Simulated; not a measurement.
# F12Ag2Sn2, a composed functional: a self-consistent calculation at fixed positions

Program: an electronic-structure code (development build), plane waves with its own PAW datasets. The cell is a slab in vacuum. It was generated, and needn't be a real material.

## Input

Lengths are in Å, energies in eV and positions fractional. Keys for the starting density, mixing and convergence are left out.

```yaml
crystal:
  lattice:
    - [5.304151, 0.0, 0.0]
    - [0.496855, 6.038595, 0.0]
    - [0.0, 0.0, 17.281252]
  atoms:
    - { symbol: F, position: [0.74184, 0.807638, 0.044367] }
    - { symbol: F, position: [0.187279, 0.26886, 0.256542] }
    - { symbol: F, position: [0.470682, 0.338743, 0.030473] }
    - { symbol: F, position: [0.948996, 0.773129, 0.253769] }
    - { symbol: F, position: [0.126564, 0.956029, 0.124123] }
    - { symbol: F, position: [0.595682, 0.375734, 0.325318] }
    - { symbol: F, position: [0.546486, 0.640398, 0.170895] }
    - { symbol: F, position: [0.059198, 0.06396, 0.387292] }
    - { symbol: F, position: [0.659503, 0.112981, 0.168312] }
    - { symbol: F, position: [0.14011, 0.528976, 0.381653] }
    - { symbol: F, position: [0.014573, 0.545694, 0.116131] }
    - { symbol: F, position: [0.478863, 0.937171, 0.335408] }
    - { symbol: Ag, position: [0.369538, 0.307954, 0.149072] }
    - { symbol: Ag, position: [0.802175, 0.711808, 0.357747] }
    - { symbol: Sn, position: [0.825088, 0.807294, 0.147163] }
    - { symbol: Sn, position: [0.29203, 0.22428, 0.355494] }
kpoints:
  mp_grid: { grid: [4, 3, 1], shift: [0.0, 0.0, 0.0] }
magnetization:
  spin_polarized: false
scf:
  occupations: { method: fermi_dirac }
  lower_state_search: "off"
hamiltonian:
  pseudopotentials: { kind: paw }
  xc: { exchange: r2scan, correlation: pbesol }
basis:
  ecutwfc: 500
```

## Result

- Free energy: -37050.0024 eV per cell, -2315.6252 eV per atom (its zero depends on the PAW datasets)
- Energy extrapolated to zero smearing: -37049.9112 eV per cell
- Valence electrons: 150
- k-points at the start of the run: 7
- Spin: not polarised

Electrons near each atom are the smooth valence density's integral over a sphere (radii in Å: F 0.96, Ag 1.40, Sn 1.40). The spheres may overlap, only waves up to 11 Å⁻¹ are summed, and the values aren't ionic charges.

| Atom | Electrons |
|---|---|
| F 1 | 6.79 |
| F 2 | 6.86 |
| F 3 | 6.51 |
| F 4 | 6.82 |
| F 5 | 6.77 |
| F 6 | 6.73 |
| F 7 | 6.80 |
| F 8 | 6.89 |
| F 9 | 6.81 |
| F 10 | 6.78 |
| F 11 | 6.77 |
| F 12 | 6.78 |
| Ag 13 | 17.93 |
| Ag 14 | 18.05 |
| Sn 15 | 13.36 |
| Sn 16 | 13.49 |

Long-wave Fourier components of the smooth valence density, as its integral over the cell times exp(-iG·r), in electrons:

| h k l | d, Å | Re | Im |
|---|---|---|---|
| 0 0 1 | 17.281 | 12.4 | -111 |
| 0 0 2 | 8.641 | -29.2 | -4.80 |
| 0 1 0 | 6.039 | -3.18 | 2.05 |
| 0 0 3 | 5.760 | 9.71 | -36.3 |
| 0 1 1 | 5.701 | -0.32 | 1.01 |
| 0 1 -1 | 5.701 | -2.44 | -2.01 |
| 1 0 0 | 5.286 | -1.83 | 1.77 |
| 1 0 1 | 5.055 | -10.4 | 5.31 |
| 1 0 -1 | 5.055 | -10.3 | 4.90 |
| 0 1 2 | 4.950 | -1.96 | 1.84 |
| 0 1 -2 | 4.950 | -0.05 | 1.89 |
| 1 0 2 | 4.509 | 2.82 | 10.0 |
| 1 0 -2 | 4.509 | -2.41 | -6.19 |
| 0 0 4 | 4.320 | -59.4 | -7.45 |

This state isn't known to be the ground state.
